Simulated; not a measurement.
# KO2, PBE: a self-consistent calculation at fixed positions

Program: an electronic-structure code (development build), plane waves with its own PAW datasets. The cell is a known structure type with other elements put in, at an estimated volume. It was generated, and needn't be a real material.

## Input

Lengths are in Å, energies in eV and positions fractional. Keys for the starting density, mixing and convergence are left out.

```yaml
crystal:
  lattice:
    - [2.480423, 3.029198, 0.0]
    - [2.480423, -3.029198, 0.0]
    - [1.235994, 0.0, -3.70472]
  atoms:
    - { symbol: K, position: [0.0, 0.0, 0.0] }
    - { symbol: O, position: [0.476, 0.476, 0.72] }
    - { symbol: O, position: [0.524, 0.524, 0.28] }
kpoints:
  mp_grid: { grid: [5, 5, 5], shift: [0.0, 0.0, 0.0] }
magnetization:
  spin_polarized: false
scf:
  occupations: { method: gaussian, width: 0.2975 }
  lower_state_search: "off"
hamiltonian:
  pseudopotentials: { kind: paw }
  xc: pbe
basis:
  ecutwfc: 420
```

## Result

- Free energy: -2668.4055 eV per cell, -889.4685 eV per atom (its zero depends on the PAW datasets)
- Energy extrapolated to zero smearing: -2668.3218 eV per cell
- Valence electrons: 21
- k-points at the start of the run: 39
- Spin: not polarised

Electrons near each atom are the smooth valence density's integral over a sphere (radii in Å: K 1.40, O 0.95). The spheres may overlap, only waves up to 11 Å⁻¹ are summed, and the values aren't ionic charges.

| Atom | Electrons |
|---|---|
| K 1 | 7.98 |
| O 2 | 5.36 |
| O 3 | 5.36 |

Long-wave Fourier components of the smooth valence density, as the integral over the cell of the density times exp(-iG·r), in electrons:

| h k l | d, Å | Re | Im |
|---|---|---|---|
| 0 1 0 | 3.716 | -3.69 | 0.00 |
| 1 0 0 | 3.716 | -3.69 | 0.00 |
| 0 0 1 | 3.705 | 4.22 | 0.00 |
| 0 1 1 | 3.030 | 8.02 | 0.00 |
| 1 0 1 | 3.030 | 8.02 | 0.00 |
| 1 -1 0 | 3.029 | 13.8 | 0.00 |
| 1 1 0 | 2.353 | 10.4 | 0.00 |
| 1 1 1 | 2.351 | 0.61 | 0.00 |
| 0 1 -1 | 2.347 | 4.03 | 0.00 |
| 1 0 -1 | 2.347 | 4.03 | 0.00 |
| 1 -1 1 | 2.345 | 2.61 | 0.00 |
| 1 -1 -1 | 2.345 | 2.61 | 0.00 |
| 0 2 0 | 1.858 | 7.29 | 0.00 |
| 2 0 0 | 1.858 | 7.29 | 0.00 |

This state isn't known to be the ground state.
